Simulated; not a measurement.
# Sb2Cd2Ag2S4, r2SCAN: a self-consistent calculation at fixed positions

Program: an electronic-structure code (development build), plane waves with its own PAW datasets. The cell is a known structure type with other elements put in, at an estimated volume. It was generated, and needn't be a real material.

## Input

Lengths are in Å, energies in eV and positions fractional. Keys for the starting density, mixing and convergence are left out.

```yaml
crystal:
  lattice:
    - [0.0, 3.760497, 0.0]
    - [6.188414, -1.880248, 0.0]
    - [0.179033, 0.0, -9.240232]
  atoms:
    - { symbol: Sb, position: [0.28673, 0.57346, 0.31185] }
    - { symbol: Sb, position: [0.71327, 0.42654, 0.68815] }
    - { symbol: Cd, position: [0.0, 0.0, 0.0] }
    - { symbol: Cd, position: [0.0, 0.0, 0.5] }
    - { symbol: Ag, position: [0.36487, 0.72974, 0.92411] }
    - { symbol: Ag, position: [0.63513, 0.27026, 0.07589] }
    - { symbol: S, position: [0.35424, 0.70848, 0.54971] }
    - { symbol: S, position: [0.64576, 0.29152, 0.45029] }
    - { symbol: S, position: [0.91539, 0.83078, 0.25877] }
    - { symbol: S, position: [0.08461, 0.16922, 0.74123] }
kpoints:
  mp_grid: { grid: [5, 3, 2], shift: [0.0, 0.0, 0.0] }
magnetization:
  spin_polarized: false
scf:
  occupations: { method: gaussian, width: 0.0192 }
  lower_state_search: "off"
hamiltonian:
  pseudopotentials: { kind: paw }
  xc: r2scan
basis:
  ecutwfc: 500
```

## Result

- Free energy: -48365.3351 eV per cell, -4836.5335 eV per atom (its zero depends on the PAW datasets)
- Energy extrapolated to zero smearing: -48365.3346 eV per cell
- Valence electrons: 132
- k-points at the start of the run: 16
- Spin: not polarised

Electrons near each atom are the smooth valence density's integral over a sphere (radii in Å: Sb 1.40, Cd 1.40, Ag 1.40, S 1.32). The spheres may overlap, only waves up to 11 Å⁻¹ are summed, and the values aren't ionic charges.

| Atom | Electrons |
|---|---|
| Sb 1 | 13.11 |
| Sb 2 | 13.11 |
| Cd 3 | 18.92 |
| Cd 4 | 18.85 |
| Ag 5 | 18.03 |
| Ag 6 | 18.03 |
| S 7 | 5.50 |
| S 8 | 5.50 |
| S 9 | 5.49 |
| S 10 | 5.49 |

Long-wave Fourier components of the smooth valence density, as its integral over the cell times exp(-iG·r), in electrons:

| h k l | d, Å | Re | Im |
|---|---|---|---|
| 0 0 1 | 9.240 | 10.6 | 0.00 |
| 0 1 0 | 6.187 | 10.8 | 0.00 |
| 0 1 1 | 5.188 | 6.77 | 0.00 |
| 0 1 -1 | 5.096 | 6.35 | 0.00 |
| 0 0 2 | 4.620 | 33.6 | 0.00 |
| 0 1 2 | 3.737 | 10.1 | 0.00 |
| 0 1 -2 | 3.668 | 62.6 | 0.00 |
| 1 0 0 | 3.598 | 8.33 | 0.00 |
| 1 -1 0 | 3.598 | 8.32 | 0.00 |
| 1 0 1 | 3.359 | -14.3 | 0.00 |
| 1 -1 -1 | 3.359 | -14.3 | 0.00 |
| 1 0 -1 | 3.346 | -7.77 | 0.00 |
| 1 -1 1 | 3.346 | -7.77 | 0.00 |
| 0 2 0 | 3.094 | 5.52 | 0.00 |

This state isn't known to be the ground state.
